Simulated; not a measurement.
# K4Ge2As4, PBEsol: a self-consistent calculation at fixed positions

Program: an electronic-structure code (development build), plane waves with its own PAW datasets. The cell is a crystal's, with a point defect. It was generated, and needn't be a real material.

## Input

Lengths are in Å, energies in eV and positions fractional. Keys for the starting density, mixing and convergence are left out.

```yaml
crystal:
  lattice:
    - [-0.050243, 0.068771, 6.454701]
    - [6.63702, -3.427645, 3.139449]
    - [6.729596, 3.507709, -3.241439]
  atoms:
    - { symbol: K, position: [0.332638, 0.025716, 0.700478] }
    - { symbol: K, position: [0.640867, 2.7e-05, 0.279295] }
    - { symbol: K, position: [0.139922, 0.718501, 0.014301] }
    - { symbol: K, position: [0.852059, 0.283359, 0.979919] }
    - { symbol: Ge, position: [0.250834, 0.493032, 0.516727] }
    - { symbol: As, position: [0.698656, 0.521656, 0.475225] }
    - { symbol: As, position: [0.33061, 0.774945, 0.431964] }
    - { symbol: Ge, position: [0.664337, 0.233939, 0.564312] }
    - { symbol: As, position: [0.182917, 0.412816, 0.789633] }
    - { symbol: As, position: [0.818766, 0.564199, 0.215649] }
kpoints:
  mp_grid: { grid: [4, 3, 3], shift: [0.0, 0.0, 0.0] }
magnetization:
  spin_polarized: false
scf:
  occupations: { method: fermi_dirac }
  lower_state_search: "off"
hamiltonian:
  pseudopotentials: { kind: paw }
  xc: pbesol
basis:
  ecutwfc: 420
```

## Result

- Free energy: -33825.0677 eV per cell, -3382.5068 eV per atom (its zero depends on the PAW datasets)
- Energy extrapolated to zero smearing: -33825.0198 eV per cell
- Valence electrons: 124
- k-points at the start of the run: 19
- Spin: not polarised

Electrons near each atom are the smooth valence density's integral over a sphere (radii in Å: K 1.40, Ge 1.40, As 1.40). The spheres may overlap, only waves up to 11 Å⁻¹ are summed, and the values aren't ionic charges.

| Atom | Electrons |
|---|---|
| K 1 | 7.83 |
| K 2 | 7.82 |
| K 3 | 7.84 |
| K 4 | 7.84 |
| Ge 5 | 13.10 |
| As 6 | 14.28 |
| As 7 | 14.21 |
| Ge 8 | 13.04 |
| As 9 | 14.05 |
| As 10 | 14.00 |

Long-wave Fourier components of the smooth valence density, as its integral over the cell times exp(-iG·r), in electrons:

| h k l | d, Å | Re | Im |
|---|---|---|---|
| 0 1 1 | 6.682 | 36.5 | -1.04 |
| 0 0 1 | 6.234 | -32.3 | -1.41 |
| 0 1 0 | 6.172 | -34.6 | -0.97 |
| 1 0 -1 | 5.847 | 1.28 | -0.50 |
| 1 1 0 | 5.776 | 1.84 | -2.52 |
| 1 0 0 | 4.797 | -5.09 | -1.30 |
| 1 1 -1 | 4.696 | -0.39 | 3.14 |
| 1 -1 -1 | 3.903 | 16.9 | -2.28 |
| 1 1 1 | 3.891 | -25.2 | 0.20 |
| 1 0 -2 | 3.878 | -18.1 | -0.23 |
| 1 2 0 | 3.807 | 19.7 | 3.97 |
| 0 1 2 | 3.780 | -23.9 | 0.70 |
| 0 2 1 | 3.738 | -27.1 | -1.25 |
| 1 -1 -2 | 3.693 | 2.44 | -0.06 |

This state isn't known to be the ground state.
